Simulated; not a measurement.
# Se6Yb2Ce2, PBE: a self-consistent calculation at fixed positions

Program: an electronic-structure code (development build), plane waves with its own PAW datasets. The cell is a known structure type with other elements put in, then strained and with its atoms displaced. It was generated, and needn't be a real material.

## Input

Lengths are in Å, energies in eV and positions fractional. Keys for the starting density, mixing and convergence are left out.

```yaml
crystal:
  lattice:
    - [4.027346, 0.009389, 0.00199]
    - [1.998367, -6.516262, 0.10465]
    - [-0.004902, 0.156654, -9.670297]
  atoms:
    - { symbol: Se, position: [0.066828, 0.864318, 0.721765] }
    - { symbol: Se, position: [0.905594, 0.139232, 0.225032] }
    - { symbol: Yb, position: [0.003382, 0.998308, 0.984042] }
    - { symbol: Yb, position: [0.019442, 0.99868, 0.502603] }
    - { symbol: Se, position: [0.449871, 0.280099, 0.924827] }
    - { symbol: Se, position: [0.580409, 0.73113, 0.426667] }
    - { symbol: Se, position: [0.721225, 0.659719, 0.08436] }
    - { symbol: Se, position: [0.411101, 0.276436, 0.561793] }
    - { symbol: Ce, position: [0.649918, 0.521005, 0.754028] }
    - { symbol: Ce, position: [0.307924, 0.5243, 0.257285] }
kpoints:
  mp_grid: { grid: [5, 3, 2], shift: [0.0, 0.0, 0.0] }
magnetization:
  spin_polarized: true
scf:
  occupations: { method: fermi_dirac, width: 0.0116 }
hamiltonian:
  pseudopotentials: { kind: paw }
  xc: pbe
basis:
  ecutwfc: 420
```

## Result

- Free energy: -73569.3834 eV per cell, -7356.9383 eV per atom (its zero depends on the PAW datasets)
- Energy extrapolated to zero smearing: -73569.3809 eV per cell
- Valence electrons: 168
- k-points at the start of the run: 16
- Spin: collinear
- Total spin moment of the cell: about 0.4 μB

Electrons near each atom are the smooth valence density's integral over a sphere (radii in Å: Se 1.40, Yb 1.40, Ce 1.40). The spheres may overlap, only waves up to 11 Å⁻¹ are summed, and the values aren't ionic charges. The spin moments are the program's own, from other spheres that don't overlap.

| Atom | Electrons | Spin moment, μB |
|---|---|---|
| Se 1 | 15.37 | -0.01 |
| Se 2 | 15.13 | -0.01 |
| Yb 3 | 22.25 | -0.05 |
| Yb 4 | 22.38 | -0.08 |
| Se 5 | 15.17 | -0.02 |
| Se 6 | 15.25 | -0.01 |
| Se 7 | 15.13 | -0.01 |
| Se 8 | 15.12 | -0.01 |
| Ce 9 | 9.32 | 0.54 |
| Ce 10 | 9.38 | 0.05 |

Long-wave Fourier components of the smooth valence density, as its integral over the cell times exp(-iG·r), in electrons:

| h k l | d, Å | Re | Im |
|---|---|---|---|
| 0 0 1 | 9.667 | -1.71 | 0.79 |
| 0 1 0 | 6.518 | 29.0 | 0.86 |
| 0 1 -1 | 5.487 | -8.23 | -10.4 |
| 0 1 1 | 5.326 | -2.62 | -0.24 |
| 0 0 2 | 4.833 | 31.0 | -4.10 |
| 0 1 -2 | 3.943 | 26.6 | -5.66 |
| 1 0 0 | 3.853 | 16.9 | 6.31 |
| 1 1 0 | 3.843 | 46.6 | 3.33 |
| 0 1 2 | 3.824 | 27.6 | -3.48 |
| 1 0 1 | 3.590 | 20.8 | 10.2 |
| 1 1 -1 | 3.584 | 16.2 | -2.09 |
| 1 0 -1 | 3.569 | -7.64 | 13.4 |
| 1 1 1 | 3.558 | -17.8 | 8.82 |
| 0 2 0 | 3.259 | 3.20 | -7.35 |

This state isn't known to be the ground state. An open f shell has many self-consistent states, and a run often ends in a higher one.
